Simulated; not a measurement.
# Ba2MnTeO6, r2SCAN with spin-orbit coupling: a self-consistent calculation at fixed positions

Program: an electronic-structure code (development build), plane waves with its own PAW datasets. The cell is strained, with displaced atoms. It was generated, and needn't be a real material.

## Input

Lengths are in Å, energies in eV and positions fractional. Keys for the starting density, mixing and convergence are left out.

```yaml
crystal:
  lattice:
    - [-0.052456, 3.983438, 4.009052]
    - [3.963728, 0.006909, 3.949686]
    - [3.923279, 3.883623, 0.047359]
  atoms:
    - { symbol: Ba, position: [0.250222, 0.243082, 0.241784] }
    - { symbol: Ba, position: [0.753028, 0.74533, 0.773134] }
    - { symbol: Mn, position: [0.999127, 0.961581, 0.028452] }
    - { symbol: Te, position: [0.487063, 0.497019, 0.509462] }
    - { symbol: O, position: [0.739346, 0.262516, 0.244731] }
    - { symbol: O, position: [0.25517, 0.7308, 0.242363] }
    - { symbol: O, position: [0.275722, 0.719282, 0.758024] }
    - { symbol: O, position: [0.727843, 0.264947, 0.737611] }
    - { symbol: O, position: [0.277595, 0.234956, 0.740044] }
    - { symbol: O, position: [0.740752, 0.745374, 0.264889] }
kpoints:
  mp_grid: { grid: [4, 4, 4], shift: [0.0, 0.5, 0.5] }
magnetization:
  noncollinear: true
  spin_orbit: true
scf:
  occupations: { method: fermi_dirac }
hamiltonian:
  pseudopotentials: { kind: paw_fr }
  xc: r2scan
basis:
  ecutwfc: 500
```

## Result

- Free energy: -26202.4822 eV per cell, -2620.2482 eV per atom (its zero depends on the PAW datasets)
- Energy extrapolated to zero smearing: -26202.3493 eV per cell
- Valence electrons: 87
- k-points at the start of the run: 32
- Spin: spinor wavefunctions, with every site's spin moment under 0.01 μB

Electrons near each atom are the smooth valence density's integral over a sphere (radii in Å: Ba 1.40, Mn 1.40, Te 1.40, O 0.95). The spheres may overlap, only waves up to 11 Å⁻¹ are summed, and the values aren't ionic charges.

| Atom | Electrons |
|---|---|
| Ba 1 | 7.47 |
| Ba 2 | 7.48 |
| Mn 3 | 15.12 |
| Te 4 | 15.54 |
| O 5 | 5.78 |
| O 6 | 5.84 |
| O 7 | 5.85 |
| O 8 | 5.86 |
| O 9 | 5.84 |
| O 10 | 5.83 |

Long-wave Fourier components of the smooth valence density, as the integral over the cell of the density times exp(-iG·r), in electrons:

| h k l | d, Å | Re | Im |
|---|---|---|---|
| 1 0 0 | 4.645 | -2.81 | -0.77 |
| 1 1 1 | 4.563 | -0.65 | 0.40 |
| 0 1 0 | 4.552 | -2.04 | 2.61 |
| 0 0 1 | 4.490 | 0.96 | -1.55 |
| 0 1 1 | 3.969 | 22.8 | 1.16 |
| 1 1 0 | 3.955 | 22.4 | 4.48 |
| 1 0 1 | 3.928 | 22.7 | -3.74 |
| 2 1 1 | 2.825 | 16.1 | 0.22 |
| 1 -1 0 | 2.825 | 16.1 | -2.59 |
| 1 0 -1 | 2.805 | 15.8 | 3.89 |
| 1 2 1 | 2.798 | 15.2 | 3.94 |
| 1 1 2 | 2.760 | 15.5 | -3.46 |
| 0 1 -1 | 2.750 | 14.5 | 5.49 |
| 1 -1 -1 | 2.414 | 0.43 | -1.38 |

A later search on this cell and these settings reached a state 292 meV per atom lower, so the state above isn't the ground state.
